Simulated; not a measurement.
# HBVCa, a composed functional: a self-consistent calculation at fixed positions

Program: an electronic-structure code (development build), plane waves with its own PAW datasets. The cell is a known structure type with other elements put in, at an estimated volume. It was generated, and needn't be a real material.

## Input

Lengths are in Å, energies in eV and positions fractional. Keys for the starting density, mixing and convergence are left out.

```yaml
crystal:
  lattice:
    - [3.81483709, 0.0, 0.0]
    - [-1.90741804, 3.30374887, 0.0]
    - [0.0, 0.0, 4.44117875]
  atoms:
    - { symbol: H, position: [0.6667, 0.3333, 0.925] }
    - { symbol: B, position: [0.3333, 0.6667, 0.4337] }
    - { symbol: V, position: [0.6667, 0.3333, 0.5568], spin: 2.0 }
    - { symbol: Ca, position: [0.0, 0.0, 0.0] }
kpoints:
  mp_grid: { grid: [5, 5, 4], shift: [0, 0, 0] }
magnetization:
  spin_polarized: true
scf:
  occupations: { method: fermi_dirac, width: 0.0374 }
hamiltonian:
  pseudopotentials: { kind: paw }
  xc:
    exchange: hjs_pbesol
    correlation: pbesol
    exx: { coeff: 0.189, omega: 0.188 }
basis:
  ecutwfc: 420
```

## Result

- Free energy: -4858.1636 eV per cell, -1214.5409 eV per atom (its zero depends on the PAW datasets)
- Energy extrapolated to zero smearing: -4858.1619 eV per cell
- Valence electrons: 27
- k-points at the start of the run: 33
- Spin: collinear
- Total spin moment of the cell: about 1.0 μB

Electrons near each atom are the smooth valence density's integral over a sphere (radii in Å: H 0.66, B 1.15, V 1.40, Ca 1.40). The spheres may overlap, only waves up to 11 Å⁻¹ are summed, and the values aren't ionic charges. The spin moments are the program's own, from other spheres that don't overlap.

| Atom | Electrons | Spin moment, μB |
|---|---|---|
| H 1 | 0.75 | 0.00 |
| B 2 | 2.61 | -0.33 |
| V 3 | 12.25 | 0.93 |
| Ca 4 | 8.54 | 0.00 |

Long-wave Fourier components of the smooth valence density, as its integral over the cell times exp(-iG·r), in electrons:

| h k l | d, Å | Re | Im |
|---|---|---|---|
| 0 0 1 | 4.441 | -3.68 | 3.15 |
| 1 0 0 | 3.304 | 0.47 | 6.90 |
| 0 1 0 | 3.304 | 0.47 | -6.90 |
| 1 -1 0 | 3.304 | 0.46 | -6.90 |
| 0 1 1 | 2.651 | 11.7 | 3.38 |
| 0 1 -1 | 2.651 | 5.78 | 6.01 |
| 1 0 1 | 2.651 | 5.78 | -6.01 |
| 1 0 -1 | 2.651 | 11.7 | -3.38 |
| 1 -1 1 | 2.651 | 11.7 | 3.37 |
| 1 -1 -1 | 2.651 | 5.79 | 6.01 |
| 0 0 2 | 2.221 | 9.76 | -3.09 |
| 1 1 0 | 1.907 | 9.41 | 0.00 |
| 2 -1 0 | 1.907 | 9.43 | 0.00 |
| 1 -2 0 | 1.907 | 9.43 | 0.00 |

This state isn't known to be the ground state.
